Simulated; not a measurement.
# DyRu2Si2, a composed functional: a self-consistent calculation at fixed positions

Program: an electronic-structure code (development build), plane waves with its own PAW datasets. The cell is strained, with displaced atoms. It was generated, and needn't be a real material.

## Input

Lengths are in Å, energies in eV and positions fractional. Keys for the starting density, mixing and convergence are left out.

```yaml
crystal:
  lattice:
    - [-0.006774, 4.255401, 0.020671]
    - [4.201945, -0.006774, -0.012851]
    - [2.112206, 2.100795, -4.833795]
  atoms:
    - { symbol: Dy, position: [0.002357, 0.996756, 0.00091] }
    - { symbol: Ru, position: [0.739864, 0.25671, 0.49943] }
    - { symbol: Ru, position: [0.254484, 0.737992, 0.501487] }
    - { symbol: Si, position: [0.351489, 0.351482, 0.2839] }
    - { symbol: Si, position: [0.650161, 0.654259, 0.70393] }
kpoints:
  mp_grid: { grid: [5, 5, 4], shift: [0.0, 0.0, 0.0] }
magnetization:
  spin_polarized: false
scf:
  occupations: { method: tetrahedron }
hamiltonian:
  pseudopotentials: { kind: paw }
  xc: { exchange: r2scan, correlation: pbe }
basis:
  ecutwfc: 500
```

## Result

- Free energy: -23674.2608 eV per cell, -4734.8522 eV per atom (its zero depends on the PAW datasets)
- Valence electrons: 60
- k-points at the start of the run: 51
- Spin: not polarised

Electrons near each atom are the smooth valence density's integral over a sphere (radii in Å: Dy 1.40, Ru 1.40, Si 1.40). The spheres may overlap, only waves up to 11 Å⁻¹ are summed, and the values aren't ionic charges.

| Atom | Electrons |
|---|---|
| Dy 1 | 17.72 |
| Ru 2 | 15.54 |
| Ru 3 | 15.54 |
| Si 4 | 3.94 |
| Si 5 | 4.03 |

Long-wave Fourier components of the smooth valence density, as its integral over the cell times exp(-iG·r), in electrons:

| h k l | d, Å | Re | Im |
|---|---|---|---|
| 0 0 1 | 4.838 | -11.3 | -0.06 |
| 1 0 0 | 3.909 | 11.4 | -0.23 |
| 1 0 1 | 3.881 | 13.5 | -0.37 |
| 0 1 1 | 3.863 | 13.5 | 0.18 |
| 0 1 0 | 3.846 | 11.1 | 0.32 |
| 1 -1 0 | 2.995 | -4.59 | -0.43 |
| 1 1 1 | 2.985 | -4.67 | -0.59 |
| 1 0 -1 | 2.582 | 13.0 | -0.14 |
| 0 1 2 | 2.566 | 11.5 | 0.15 |
| 1 -1 -1 | 2.559 | 27.1 | -0.26 |
| 1 0 2 | 2.558 | 11.3 | -0.22 |
| 0 1 -1 | 2.551 | 13.3 | 0.25 |
| 1 1 0 | 2.543 | 26.9 | 0.63 |
| 1 1 2 | 2.538 | 27.0 | 0.40 |

This state isn't known to be the ground state.
